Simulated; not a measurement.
# Cl6Si2, PBE: a self-consistent calculation at fixed positions

Program: an electronic-structure code (development build), plane waves with its own PAW datasets. The cell is a known structure type with other elements put in, then strained and with its atoms displaced. It was generated, and needn't be a real material.

## Input

Lengths are in Å, energies in eV and positions fractional. Keys for the starting density, mixing and convergence are left out.

```yaml
crystal:
  lattice:
    - [3.115649, 5.354909, 0.010114]
    - [3.105946, -5.349282, 0.005493]
    - [2.216182, -0.000856, -6.6844]
  atoms:
    - { symbol: Cl, position: [0.71736, 0.713008, 0.746548] }
    - { symbol: Cl, position: [0.249365, 0.233655, 0.278849] }
    - { symbol: Cl, position: [0.425413, 0.117637, 0.788219] }
    - { symbol: Cl, position: [0.89388, 0.57635, 0.226243] }
    - { symbol: Cl, position: [0.575451, 0.915508, 0.213429] }
    - { symbol: Cl, position: [0.09064, 0.402939, 0.765798] }
    - { symbol: Si, position: [0.470458, 0.468096, 0.646457] }
    - { symbol: Si, position: [0.586907, 0.536269, 0.341272] }
kpoints:
  mp_grid: { grid: [4, 4, 3], shift: [0.5, 0.5, 0.0] }
magnetization:
  spin_polarized: false
scf:
  occupations: { method: fermi_dirac, width: 0.016 }
  lower_state_search: "off"
hamiltonian:
  pseudopotentials: { kind: paw }
  xc: pbe
basis:
  ecutwfc: 420
```

## Result

- Free energy: -7755.2545 eV per cell, -969.4068 eV per atom (its zero depends on the PAW datasets)
- Energy extrapolated to zero smearing: -7755.2545 eV per cell
- Valence electrons: 50
- k-points at the start of the run: 24
- Spin: not polarised

Electrons near each atom are the smooth valence density's integral over a sphere (radii in Å: Cl 1.28, Si 1.40). The spheres may overlap, only waves up to 11 Å⁻¹ are summed, and the values aren't ionic charges.

| Atom | Electrons |
|---|---|
| Cl 1 | 6.41 |
| Cl 2 | 6.20 |
| Cl 3 | 6.26 |
| Cl 4 | 6.42 |
| Cl 5 | 6.12 |
| Cl 6 | 6.21 |
| Si 7 | 4.54 |
| Si 8 | 4.37 |

Long-wave Fourier components of the smooth valence density, as its integral over the cell times exp(-iG·r), in electrons:

| h k l | d, Å | Re | Im |
|---|---|---|---|
| 0 0 1 | 6.690 | -0.32 | 0.03 |
| 1 -1 0 | 5.352 | 6.60 | -1.81 |
| 1 0 0 | 5.178 | -6.55 | 1.04 |
| 0 1 0 | 5.170 | -5.92 | -1.71 |
| 1 0 1 | 4.775 | 2.95 | -0.17 |
| 0 1 1 | 4.771 | 5.33 | -1.48 |
| 1 -1 -1 | 4.181 | -3.42 | -0.93 |
| 1 -1 1 | 4.178 | -5.71 | 1.20 |
| 1 0 -1 | 3.642 | -0.49 | 1.22 |
| 0 1 -1 | 3.637 | 0.89 | 2.23 |
| 0 0 2 | 3.345 | -23.3 | 0.85 |
| 1 0 2 | 3.242 | 5.08 | -0.70 |
| 0 1 2 | 3.242 | 6.20 | 1.21 |
| 1 1 1 | 3.082 | -4.29 | 0.91 |

This state isn't known to be the ground state.
